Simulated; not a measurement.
# In4Rh2S8Hg, PBE: a self-consistent calculation at fixed positions

Program: an electronic-structure code (development build), plane waves with its own PAW datasets. The cell is a crystal's, with a point defect. It was generated, and needn't be a real material.

## Input

Lengths are in Å, energies in eV and positions fractional. Keys for the starting density, mixing and convergence are left out.

```yaml
crystal:
  lattice:
    - [-0.127528, 5.442821, 5.347817]
    - [5.295519, -0.111676, 5.331965]
    - [5.348776, 5.480225, -0.164932]
  atoms:
    - { symbol: In, position: [0.628125, 0.622378, 0.628498] }
    - { symbol: In, position: [0.106703, 0.617517, 0.64098] }
    - { symbol: In, position: [0.621778, 0.615598, 0.120731] }
    - { symbol: In, position: [0.624796, 0.136042, 0.627393] }
    - { symbol: Rh, position: [0.991921, 0.001058, 0.013159] }
    - { symbol: Rh, position: [0.244581, 0.26993, 0.238331] }
    - { symbol: S, position: [0.407809, 0.382518, 0.377674] }
    - { symbol: S, position: [0.394577, 0.861747, 0.867125] }
    - { symbol: S, position: [0.385252, 0.36923, 0.851677] }
    - { symbol: S, position: [0.87217, 0.398767, 0.863079] }
    - { symbol: S, position: [0.859522, 0.387513, 0.367369] }
    - { symbol: S, position: [0.862563, 0.873827, 0.851713] }
    - { symbol: S, position: [0.383849, 0.847807, 0.389876] }
    - { symbol: S, position: [0.849065, 0.891682, 0.407851] }
    - { symbol: Hg, position: [0.974835, 0.633349, 0.185238] }
kpoints:
  mp_grid: { grid: [3, 3, 3], shift: [0.0, 0.5, 0.0] }
magnetization:
  spin_polarized: false
scf:
  occupations: { method: gaussian, width: 0.0679 }
  lower_state_search: "off"
hamiltonian:
  pseudopotentials: { kind: paw }
  xc: pbe
total_charge: 1
basis:
  ecutwfc: 420
```

## Result

- Free energy: -56236.1746 eV per cell, -3749.0783 eV per atom (its zero depends on the PAW datasets)
- Energy extrapolated to zero smearing: -56236.1604 eV per cell
- Valence electrons: 153
- k-points at the start of the run: 14
- Spin: not polarised

Electrons near each atom are the smooth valence density's integral over a sphere (radii in Å: In 1.40, Rh 1.40, S 1.32, Hg 1.40). The spheres may overlap, only waves up to 11 Å⁻¹ are summed, and the values aren't ionic charges.

| Atom | Electrons |
|---|---|
| In 1 | 11.40 |
| In 2 | 11.41 |
| In 3 | 11.46 |
| In 4 | 11.51 |
| Rh 5 | 16.03 |
| Rh 6 | 16.03 |
| S 7 | 5.29 |
| S 8 | 5.23 |
| S 9 | 5.29 |
| S 10 | 5.35 |
| S 11 | 5.90 |
| S 12 | 5.34 |
| S 13 | 5.17 |
| S 14 | 5.32 |
| Hg 15 | 19.19 |

Long-wave Fourier components of the smooth valence density, as its integral over the cell times exp(-iG·r), in electrons:

| h k l | d, Å | Re | Im |
|---|---|---|---|
| 0 0 1 | 6.381 | 6.39 | -13.2 |
| 1 0 0 | 6.324 | 15.3 | 7.88 |
| 0 1 0 | 6.295 | -17.2 | 13.7 |
| 1 1 1 | 6.127 | 2.21 | 11.9 |
| 1 0 1 | 5.515 | 8.73 | -16.6 |
| 1 1 0 | 5.418 | -12.8 | 12.4 |
| 0 1 1 | 5.383 | 4.94 | 14.9 |
| 0 1 -1 | 3.920 | 11.1 | -5.50 |
| 1 0 -1 | 3.885 | 29.4 | 12.7 |
| 1 -1 0 | 3.880 | 17.1 | -11.0 |
| 1 1 2 | 3.825 | 40.3 | -0.41 |
| 2 1 1 | 3.813 | 27.5 | 14.5 |
| 1 2 1 | 3.756 | 11.8 | -4.66 |
| 1 -1 1 | 3.341 | 12.4 | -20.1 |

This state isn't known to be the ground state.
